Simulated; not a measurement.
# V8ZnCr4, r2SCAN: a self-consistent calculation at fixed positions

Program: an electronic-structure code (development build), plane waves with its own PAW datasets. The cell is a known structure type with other elements put in, at an estimated volume. It was generated, and needn't be a real material.

## Input

Lengths are in Å, energies in eV and positions fractional. Keys for the starting density, mixing and convergence are left out.

```yaml
crystal:
  lattice:
    - [0.0, 0.0, 4.95801112]
    - [4.32369479, -4.32369479, 2.47900556]
    - [4.32369479, 4.32369479, -2.47900556]
  atoms:
    - { symbol: V, position: [0.0, 0.3435, 0.3435] }
    - { symbol: V, position: [0.3435, 0.6565, 0.3435] }
    - { symbol: V, position: [0.0, 0.6565, 0.6565] }
    - { symbol: V, position: [0.6565, 0.3435, 0.6565] }
    - { symbol: Zn, position: [0.0, 0.0, 0.0] }
    - { symbol: V, position: [0.5, 0.784, 0.784] }
    - { symbol: V, position: [0.284, 0.216, 0.784] }
    - { symbol: V, position: [0.5, 0.216, 0.216] }
    - { symbol: V, position: [0.716, 0.784, 0.216] }
    - { symbol: Cr, position: [0.5, 0.0, 0.5] }
    - { symbol: Cr, position: [0.5, 0.5, 0.0] }
    - { symbol: Cr, position: [0.0, 0.0, 0.5] }
    - { symbol: Cr, position: [0.0, 0.5, 0.0] }
kpoints:
  mp_grid: { grid: [4, 3, 3], shift: [0.0, 0.5, 0.5] }
magnetization:
  spin_polarized: false
scf:
  occupations: { method: fermi_dirac, width: 0.0488 }
  lower_state_search: "off"
hamiltonian:
  pseudopotentials: { kind: paw }
  xc: r2scan
basis:
  ecutwfc: 500
```

## Result

- Free energy: -40187.9841 eV per cell, -3091.3834 eV per atom (its zero depends on the PAW datasets)
- Energy extrapolated to zero smearing: -40187.9212 eV per cell
- Valence electrons: 172
- k-points at the start of the run: 14
- Spin: not polarised

Electrons near each atom are the smooth valence density's integral over a sphere (radii in Å: V 1.40, Zn 1.40, Cr 1.40). The spheres may overlap, only waves up to 11 Å⁻¹ are summed, and the values aren't ionic charges.

| Atom | Electrons |
|---|---|
| V 1 | 12.22 |
| V 2 | 12.22 |
| V 3 | 12.22 |
| V 4 | 12.22 |
| Zn 5 | 11.09 |
| V 6 | 12.47 |
| V 7 | 12.47 |
| V 8 | 12.47 |
| V 9 | 12.47 |
| Cr 10 | 13.90 |
| Cr 11 | 13.90 |
| Cr 12 | 13.90 |
| Cr 13 | 13.90 |

Long-wave Fourier components of the smooth valence density, as its integral over the cell times exp(-iG·r), in electrons:

| h k l | d, Å | Re | Im |
|---|---|---|---|
| 0 0 1 | 6.115 | -4.98 | 0.00 |
| 0 1 0 | 6.115 | -4.98 | 0.00 |
| 0 1 1 | 4.324 | -21.1 | 0.00 |
| 0 1 -1 | 4.324 | -21.1 | 0.00 |
| 1 0 0 | 4.301 | -5.82 | 0.00 |
| 1 0 -1 | 4.301 | -5.82 | 0.00 |
| 1 1 0 | 4.301 | -5.82 | 0.00 |
| 1 1 -1 | 4.301 | -5.82 | 0.00 |
| 0 0 2 | 3.057 | 2.97 | 0.00 |
| 0 2 0 | 3.057 | 2.97 | 0.00 |
| 1 0 1 | 3.049 | 4.63 | 0.00 |
| 1 0 -2 | 3.049 | 4.63 | 0.00 |
| 1 1 1 | 3.049 | 4.63 | 0.00 |
| 1 1 -2 | 3.049 | 4.62 | 0.00 |

This state isn't known to be the ground state.
